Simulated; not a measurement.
# Ru3TmB2, r2SCAN: a self-consistent calculation at fixed positions

Program: an electronic-structure code (development build), plane waves with its own PAW datasets. The cell is strained, with displaced atoms. It was generated, and needn't be a real material.

## Input

Lengths are in Å, energies in eV and positions fractional. Keys for the starting density, mixing and convergence are left out.

```yaml
crystal:
  lattice:
    - [2.659892, 4.648356, -0.006653]
    - [-2.662217, 4.649699, -0.023299]
    - [0.009181, -0.009538, 2.964136]
  atoms:
    - { symbol: Ru, position: [0.512205, 0.481122, 0.502905] }
    - { symbol: Ru, position: [0.492054, 0.013793, 0.512982] }
    - { symbol: Ru, position: [0.003048, 0.50588, 0.486821] }
    - { symbol: Tm, position: [0.00124, 0.999351, 0.972521] }
    - { symbol: B, position: [0.343152, 0.332007, 0.014115] }
    - { symbol: B, position: [0.671207, 0.665868, 0.001397] }
kpoints:
  mp_grid: { grid: [4, 4, 6], shift: [0.0, 0.5, 0.0] }
magnetization:
  spin_polarized: false
scf:
  occupations: { method: fermi_dirac }
  lower_state_search: standard
hamiltonian:
  pseudopotentials: { kind: paw }
  xc: r2scan
basis:
  ecutwfc: 500
```

## Result

- Free energy: -30909.4882 eV per cell, -5151.5814 eV per atom (its zero depends on the PAW datasets)
- Energy extrapolated to zero smearing: -30909.3043 eV per cell
- Valence electrons: 77
- k-points at the start of the run: 48
- Spin: not polarised

Electrons near each atom are the smooth valence density's integral over a sphere (radii in Å: Ru 1.40, Tm 1.40, B 1.15). The spheres may overlap, only waves up to 11 Å⁻¹ are summed, and the values aren't ionic charges.

| Atom | Electrons |
|---|---|
| Ru 1 | 15.78 |
| Ru 2 | 15.79 |
| Ru 3 | 15.76 |
| Tm 4 | 21.04 |
| B 5 | 3.50 |
| B 6 | 3.26 |

Long-wave Fourier components of the smooth valence density, as its integral over the cell times exp(-iG·r), in electrons:

| h k l | d, Å | Re | Im |
|---|---|---|---|
| 1 1 0 | 4.649 | 4.25 | 1.75 |
| 0 1 0 | 4.620 | 4.23 | -2.10 |
| 1 0 0 | 4.618 | 4.17 | 0.04 |
| 0 0 1 | 2.964 | -10.5 | 2.72 |
| 1 2 0 | 2.679 | 8.29 | -1.17 |
| 2 1 0 | 2.678 | 8.16 | 0.68 |
| 1 -1 0 | 2.661 | 8.04 | -3.29 |
| 1 1 -1 | 2.507 | 20.7 | -3.71 |
| 0 1 -1 | 2.505 | 20.7 | -2.25 |
| 1 0 1 | 2.497 | 20.6 | 0.87 |
| 1 1 1 | 2.492 | 20.7 | 1.53 |
| 1 0 -1 | 2.492 | 20.7 | -1.13 |
| 0 1 1 | 2.485 | 20.6 | 5.00 |
| 2 2 0 | 2.325 | 33.9 | -0.76 |

This state isn't known to be the ground state.
